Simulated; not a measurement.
# Ag6In2, PBEsol: a self-consistent calculation at fixed positions

Program: an electronic-structure code (development build), plane waves with its own PAW datasets. The cell is a known structure type with other elements put in, then strained and with its atoms displaced. It was generated, and needn't be a real material.

## Input

Lengths are in Å, energies in eV and positions fractional. Keys for the starting density, mixing and convergence are left out.

```yaml
crystal:
  lattice:
    - [6.084647, -0.078935, 0.12292]
    - [-0.063225, 4.945526, -0.012468]
    - [0.106779, -0.013523, 5.248516]
  atoms:
    - { symbol: Ag, position: [0.991004, 0.250853, 0.649167] }
    - { symbol: Ag, position: [0.479767, 0.255329, 0.711751] }
    - { symbol: Ag, position: [0.508703, 0.76482, 0.378849] }
    - { symbol: Ag, position: [0.989569, 0.754707, 0.312746] }
    - { symbol: Ag, position: [0.252159, 0.73987, 0.838029] }
    - { symbol: Ag, position: [0.75892, 0.237368, 0.13791] }
    - { symbol: In, position: [0.242199, 0.276534, 0.227641] }
    - { symbol: In, position: [0.756628, 0.766125, 0.810615] }
kpoints:
  mp_grid: { grid: [3, 4, 4], shift: [0.0, 0.0, 0.5] }
magnetization:
  spin_polarized: false
scf:
  occupations: { method: fermi_dirac }
  lower_state_search: "off"
hamiltonian:
  pseudopotentials: { kind: paw }
  xc: pbesol
basis:
  ecutwfc: 420
```

## Result

- Free energy: -56184.1985 eV per cell, -7023.0248 eV per atom (its zero depends on the PAW datasets)
- Energy extrapolated to zero smearing: -56184.1623 eV per cell
- Valence electrons: 140
- k-points at the start of the run: 24
- Spin: not polarised

Electrons near each atom are the smooth valence density's integral over a sphere (radii in Å: Ag 1.40, In 1.40). The spheres may overlap, only waves up to 11 Å⁻¹ are summed, and the values aren't ionic charges.

| Atom | Electrons |
|---|---|
| Ag 1 | 18.06 |
| Ag 2 | 18.03 |
| Ag 3 | 18.01 |
| Ag 4 | 18.04 |
| Ag 5 | 18.00 |
| Ag 6 | 18.01 |
| In 7 | 11.45 |
| In 8 | 11.45 |

Long-wave Fourier components of the smooth valence density, as its integral over the cell times exp(-iG·r), in electrons:

| h k l | d, Å | Re | Im |
|---|---|---|---|
| 1 0 0 | 6.079 | 1.82 | 0.82 |
| 0 0 1 | 5.245 | -7.17 | 3.51 |
| 0 1 0 | 4.944 | 0.94 | 0.04 |
| 1 0 1 | 4.053 | 9.31 | -3.83 |
| 1 0 -1 | 3.894 | -8.42 | 9.57 |
| 1 -1 0 | 3.885 | -8.95 | 5.85 |
| 1 1 0 | 3.789 | 7.96 | 3.51 |
| 0 1 -1 | 3.606 | -9.23 | -2.41 |
| 0 1 1 | 3.590 | 8.07 | -4.79 |
| 1 -1 1 | 3.166 | -10.7 | -8.01 |
| 1 1 1 | 3.104 | 13.2 | 12.7 |
| 1 -1 -1 | 3.079 | -11.9 | -5.98 |
| 1 1 -1 | 3.040 | 11.9 | 7.13 |
| 2 0 0 | 3.040 | 9.69 | 6.57 |

This state isn't known to be the ground state.
